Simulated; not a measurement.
# F6MgPd, r2SCAN: a self-consistent calculation at fixed positions

Program: an electronic-structure code (development build), plane waves with its own PAW datasets. The cell is strained, with displaced atoms. It was generated, and needn't be a real material.

## Input

Lengths are in Å, energies in eV and positions fractional. Keys for the starting density, mixing and convergence are left out.

```yaml
crystal:
  lattice:
    - [2.418903, 4.338008, 0.098437]
    - [-2.420773, 4.339088, 0.086026]
    - [0.011822, -2.796273, 4.579276]
  atoms:
    - { symbol: F, position: [0.245523, 0.609221, 0.771253] }
    - { symbol: F, position: [0.907281, 0.244942, 0.758226] }
    - { symbol: F, position: [0.627214, 0.890624, 0.784474] }
    - { symbol: F, position: [0.780916, 0.336357, 0.238067] }
    - { symbol: F, position: [0.077594, 0.77126, 0.235629] }
    - { symbol: F, position: [0.336082, 0.107438, 0.22435] }
    - { symbol: Mg, position: [0.495973, 0.505969, 0.467268] }
    - { symbol: Pd, position: [0.025587, 0.976424, 0.014361] }
kpoints:
  mp_grid: { grid: [5, 5, 4], shift: [0.0, 0.0, 0.0] }
magnetization:
  spin_polarized: false
scf:
  occupations: { method: fermi_dirac }
  lower_state_search: "off"
hamiltonian:
  pseudopotentials: { kind: paw }
  xc: r2scan
basis:
  ecutwfc: 500
```

## Result

- Free energy: -13770.2242 eV per cell, -1721.2780 eV per atom (its zero depends on the PAW datasets)
- Energy extrapolated to zero smearing: -13770.2242 eV per cell
- Valence electrons: 70
- k-points at the start of the run: 51
- Spin: not polarised

Electrons near each atom are the smooth valence density's integral over a sphere (radii in Å: F 0.96, Mg 1.40, Pd 1.40). The spheres may overlap, only waves up to 11 Å⁻¹ are summed, and the values aren't ionic charges.

| Atom | Electrons |
|---|---|
| F 1 | 6.79 |
| F 2 | 6.71 |
| F 3 | 6.73 |
| F 4 | 6.86 |
| F 5 | 6.86 |
| F 6 | 6.87 |
| Mg 7 | 9.39 |
| Pd 8 | 19.20 |

Long-wave Fourier components of the smooth valence density, as the integral over the cell of the density times exp(-iG·r), in electrons:

| h k l | d, Å | Re | Im |
|---|---|---|---|
| 0 0 1 | 4.638 | 10.9 | -2.87 |
| 1 1 -1 | 4.091 | 6.70 | 4.22 |
| 1 0 0 | 4.071 | 10.0 | -2.75 |
| 0 1 0 | 4.063 | 8.20 | 0.88 |
| 1 1 0 | 3.751 | 24.0 | -1.04 |
| 0 1 -1 | 3.587 | 24.8 | 3.90 |
| 1 0 -1 | 3.572 | 22.9 | -0.32 |
| 1 0 1 | 2.719 | 13.0 | -3.34 |
| 0 1 1 | 2.707 | 14.0 | 0.34 |
| 1 1 -2 | 2.659 | 13.9 | 0.25 |
| 1 2 -1 | 2.482 | 2.58 | -0.12 |
| 2 1 -1 | 2.481 | 0.05 | -4.38 |
| 1 -1 0 | 2.420 | 3.75 | -0.85 |
| 1 1 1 | 2.388 | 0.86 | -2.80 |

This state isn't known to be the ground state.
